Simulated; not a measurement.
# O16Ag8Ga8, a composed functional: a self-consistent calculation at fixed positions

Program: an electronic-structure code (development build), plane waves with its own PAW datasets. The cell is disordered. It was generated, and needn't be a real material.

## Input

Lengths are in Å, energies in eV and positions fractional. Keys for the starting density, mixing and convergence are left out.

```yaml
crystal:
  lattice:
    - [7.530634, 1.503753, -0.96196]
    - [-1.033434, 6.993195, 1.990097]
    - [-0.218117, -0.043734, 7.510755]
  atoms:
    - { symbol: O, position: [0.938204, 0.061438, 0.929044] }
    - { symbol: O, position: [0.407545, 0.76635, 0.113412] }
    - { symbol: O, position: [0.366391, 0.845376, 0.446428] }
    - { symbol: O, position: [0.416216, 0.991519, 0.226305] }
    - { symbol: O, position: [0.808872, 0.755926, 0.043982] }
    - { symbol: O, position: [0.318556, 0.62068, 0.597074] }
    - { symbol: O, position: [0.56439, 0.949262, 0.073639] }
    - { symbol: O, position: [0.925821, 0.636097, 0.619694] }
    - { symbol: O, position: [0.113734, 0.770342, 0.586113] }
    - { symbol: O, position: [0.775411, 0.679704, 0.828454] }
    - { symbol: O, position: [0.988366, 0.644595, 0.977595] }
    - { symbol: O, position: [0.818724, 0.895091, 0.574274] }
    - { symbol: O, position: [0.159119, 0.532394, 0.754331] }
    - { symbol: O, position: [0.485079, 0.233136, 0.165883] }
    - { symbol: O, position: [0.793463, 0.91981, 0.182287] }
    - { symbol: O, position: [0.170651, 0.768904, 0.057188] }
    - { symbol: Ag, position: [0.23401, 0.359618, 0.486528] }
    - { symbol: Ag, position: [0.633676, 0.733863, 0.392959] }
    - { symbol: Ag, position: [0.423811, 0.349192, 0.838682] }
    - { symbol: Ag, position: [0.113723, 0.056625, 0.345615] }
    - { symbol: Ag, position: [0.338627, 0.833352, 0.786795] }
    - { symbol: Ag, position: [0.021837, 0.69584, 0.3116] }
    - { symbol: Ag, position: [0.919233, 0.193918, 0.587627] }
    - { symbol: Ag, position: [0.667193, 0.991825, 0.785064] }
    - { symbol: Ga, position: [0.565746, 0.366702, 0.410201] }
    - { symbol: Ga, position: [0.864223, 0.405949, 0.228555] }
    - { symbol: Ga, position: [0.221679, 0.066393, 0.97115] }
    - { symbol: Ga, position: [0.299288, 0.485837, 0.132493] }
    - { symbol: Ga, position: [0.738705, 0.207051, 0.025274] }
    - { symbol: Ga, position: [0.587729, 0.582973, 0.020971] }
    - { symbol: Ga, position: [0.727521, 0.4412, 0.704893] }
    - { symbol: Ga, position: [0.032447, 0.351745, 0.97525] }
kpoints:
  mp_grid: { grid: [3, 3, 3], shift: [0.5, 0.5, 0.0] }
magnetization:
  spin_polarized: false
scf:
  occupations: { method: fermi_dirac, width: 0.0432 }
  lower_state_search: "off"
hamiltonian:
  pseudopotentials: { kind: paw }
  xc: { exchange: rpw86, correlation: pbe }
basis:
  ecutwfc: 420
```

## Result

- Free energy: -100711.4610 eV per cell, -3147.2332 eV per atom (its zero depends on the PAW datasets)
- Energy extrapolated to zero smearing: -100711.4125 eV per cell
- Valence electrons: 352
- k-points at the start of the run: 14
- Spin: not polarised

Electrons near each atom are the smooth valence density's integral over a sphere (radii in Å: O 0.95, Ag 1.40, Ga 1.40). The spheres may overlap, only waves up to 11 Å⁻¹ are summed, and the values aren't ionic charges.

| Atom | Electrons |
|---|---|
| O 1 | 5.53 |
| O 2 | 5.52 |
| O 3 | 5.40 |
| O 4 | 5.39 |
| O 5 | 5.48 |
| O 6 | 5.42 |
| O 7 | 5.44 |
| O 8 | 5.38 |
| O 9 | 5.41 |
| O 10 | 5.47 |
| O 11 | 5.43 |
| O 12 | 5.36 |
| O 13 | 5.45 |
| O 14 | 5.48 |
| O 15 | 5.48 |
| O 16 | 5.50 |
| Ag 17 | 18.06 |
| Ag 18 | 18.00 |
| Ag 19 | 18.16 |
| Ag 20 | 17.94 |
| Ag 21 | 18.02 |
| Ag 22 | 18.07 |
| Ag 23 | 18.00 |
| Ag 24 | 18.05 |
| Ga 25 | 11.94 |
| Ga 26 | 12.10 |
| Ga 27 | 12.02 |
| Ga 28 | 12.10 |
| Ga 29 | 12.24 |
| Ga 30 | 12.18 |
| Ga 31 | 12.14 |
| Ga 32 | 12.19 |

Long-wave Fourier components of the smooth valence density, as the integral over the cell of the density times exp(-iG·r), in electrons:

| h k l | d, Å | Re | Im |
|---|---|---|---|
| 1 0 0 | 7.634 | 3.14 | 0.39 |
| 0 0 1 | 7.139 | 13.5 | -0.73 |
| 0 1 0 | 7.060 | -12.1 | 5.46 |
| 0 1 1 | 5.895 | 15.6 | 0.30 |
| 1 0 -1 | 5.700 | -12.4 | 17.4 |
| 1 1 0 | 5.342 | 4.43 | -3.65 |
| 1 -1 0 | 5.038 | 4.31 | 11.0 |
| 1 -1 -1 | 4.873 | 0.59 | 10.4 |
| 1 0 1 | 4.835 | -25.6 | -7.87 |
| 1 1 1 | 4.483 | -11.6 | 12.2 |
| 0 1 -1 | 4.446 | -4.18 | -7.87 |
| 1 1 -1 | 4.097 | 3.49 | -6.45 |
| 2 0 0 | 3.817 | -14.9 | -2.69 |
| 1 -1 1 | 3.629 | -32.3 | -17.4 |

This state isn't known to be the ground state.
